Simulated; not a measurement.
# Br6B2, LDA: a self-consistent calculation at fixed positions

Program: an electronic-structure code (development build), plane waves with its own PAW datasets. The cell is a crystal's, with a point defect. It was generated, and needn't be a real material.

## Input

Lengths are in Å, energies in eV and positions fractional. Keys for the starting density, mixing and convergence are left out.

```yaml
crystal:
  lattice:
    - [6.474274, -0.01855, 0.040087]
    - [-3.253202, 5.65286, 0.010976]
    - [0.042953, 0.038379, 6.986642]
  atoms:
    - { symbol: Br, position: [0.328223, 0.004193, 0.258542] }
    - { symbol: Br, position: [0.33193, 0.32659, 0.746561] }
    - { symbol: Br, position: [0.984379, 0.344324, 0.225436] }
    - { symbol: B, position: [0.67011, 0.975471, 0.725283] }
    - { symbol: Br, position: [0.630463, 0.640826, 0.253888] }
    - { symbol: Br, position: [0.053582, 0.659524, 0.719896] }
    - { symbol: B, position: [0.353863, 0.666623, 0.212757] }
    - { symbol: Br, position: [0.660254, 0.323496, 0.7673] }
kpoints:
  mp_grid: { grid: [3, 3, 3], shift: [0.5, 0.5, 0.0] }
magnetization:
  spin_polarized: false
scf:
  occupations: { method: fermi_dirac, width: 0.1141 }
  lower_state_search: "off"
hamiltonian:
  pseudopotentials: { kind: paw }
  xc: lda
basis:
  ecutwfc: 420
```

## Result

- Free energy: -16455.7990 eV per cell, -2056.9749 eV per atom (its zero depends on the PAW datasets)
- Energy extrapolated to zero smearing: -16455.7857 eV per cell
- Valence electrons: 48
- k-points at the start of the run: 14
- Spin: not polarised

Electrons near each atom are the smooth valence density's integral over a sphere (radii in Å: Br 1.40, B 1.15). The spheres may overlap, only waves up to 11 Å⁻¹ are summed, and the values aren't ionic charges.

| Atom | Electrons |
|---|---|
| Br 1 | 5.91 |
| Br 2 | 6.18 |
| Br 3 | 5.93 |
| B 4 | 1.91 |
| Br 5 | 6.10 |
| Br 6 | 6.02 |
| B 7 | 2.39 |
| Br 8 | 6.32 |

Long-wave Fourier components of the smooth valence density, as its integral over the cell times exp(-iG·r), in electrons:

| h k l | d, Å | Re | Im |
|---|---|---|---|
| 0 0 1 | 6.986 | 0.01 | -0.07 |
| 0 1 0 | 5.643 | -7.69 | -3.10 |
| 1 -1 0 | 5.630 | -3.75 | -4.32 |
| 1 0 0 | 5.602 | -3.42 | -2.28 |
| 0 1 1 | 4.414 | 4.22 | -4.51 |
| 1 0 1 | 4.405 | -1.79 | 1.04 |
| 1 -1 1 | 4.395 | 6.23 | 0.20 |
| 1 -1 -1 | 4.372 | -6.52 | 1.68 |
| 0 1 -1 | 4.366 | -5.67 | 1.53 |
| 1 0 -1 | 4.336 | 1.32 | -0.23 |
| 0 0 2 | 3.493 | -23.3 | -2.39 |
| 1 -2 0 | 3.261 | -1.60 | -1.81 |
| 1 1 0 | 3.245 | -2.40 | -1.72 |
| 2 -1 0 | 3.237 | -7.71 | 2.02 |

This state isn't known to be the ground state.
